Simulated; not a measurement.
# TiNaSe2Cl, PBE: a self-consistent calculation at fixed positions

Program: an electronic-structure code (development build), plane waves with its own PAW datasets. The cell is a crystal's, with a point defect. It was generated, and needn't be a real material.

## Input

Lengths are in Å, energies in eV and positions fractional. Keys for the starting density, mixing and convergence are left out.

```yaml
crystal:
  lattice:
    - [1.992161, 3.452262, -0.004041]
    - [-1.988335, 3.450053, -0.001355]
    - [-1.99492, 1.143117, 7.884462]
  atoms:
    - { symbol: Ti, position: [0.970974, 0.021207, 0.017314] }
    - { symbol: Na, position: [0.500468, 0.039807, 0.495393] }
    - { symbol: Se, position: [0.3344, 0.412882, 0.822306] }
    - { symbol: Se, position: [0.743033, 0.565146, 0.186044] }
    - { symbol: Cl, position: [0.330689, 0.184788, 0.205398] }
kpoints:
  mp_grid: { grid: [5, 5, 3], shift: [0.0, 0.0, 0.5] }
magnetization:
  spin_polarized: false
scf:
  occupations: { method: fermi_dirac }
  lower_state_search: "off"
hamiltonian:
  pseudopotentials: { kind: paw }
  xc: pbe
basis:
  ecutwfc: 420
```

## Result

- Free energy: -16002.7062 eV per cell, -3200.5412 eV per atom (its zero depends on the PAW datasets)
- Energy extrapolated to zero smearing: -16002.6371 eV per cell
- Valence electrons: 60
- k-points at the start of the run: 38
- Spin: not polarised

Electrons near each atom are the smooth valence density's integral over a sphere (radii in Å: Ti 1.40, Na 1.40, Se 1.40, Cl 1.28). The spheres may overlap, only waves up to 11 Å⁻¹ are summed, and the values aren't ionic charges.

| Atom | Electrons |
|---|---|
| Ti 1 | 10.91 |
| Na 2 | 8.31 |
| Se 3 | 15.02 |
| Se 4 | 15.74 |
| Cl 5 | 6.79 |

Long-wave Fourier components of the smooth valence density, as its integral over the cell times exp(-iG·r), in electrons:

| h k l | d, Å | Re | Im |
|---|---|---|---|
| 0 0 1 | 7.884 | 16.8 | -7.69 |
| 0 0 2 | 3.942 | -4.84 | -2.97 |
| 1 1 0 | 3.416 | -7.18 | 3.37 |
| 1 0 0 | 3.413 | -7.63 | -0.42 |
| 0 1 1 | 3.411 | -0.97 | -2.95 |
| 1 0 -1 | 3.313 | -5.30 | 4.24 |
| 1 1 1 | 3.312 | -8.22 | 6.36 |
| 0 1 0 | 3.308 | -4.51 | -7.80 |
| 1 1 -1 | 2.983 | 29.7 | -6.43 |
| 0 1 2 | 2.978 | 30.6 | -1.50 |
| 1 0 1 | 2.977 | 26.3 | -2.82 |
| 1 0 -2 | 2.790 | -8.38 | 6.79 |
| 1 1 2 | 2.786 | -9.20 | 4.28 |
| 0 1 -1 | 2.785 | -12.5 | 0.49 |

This state isn't known to be the ground state.
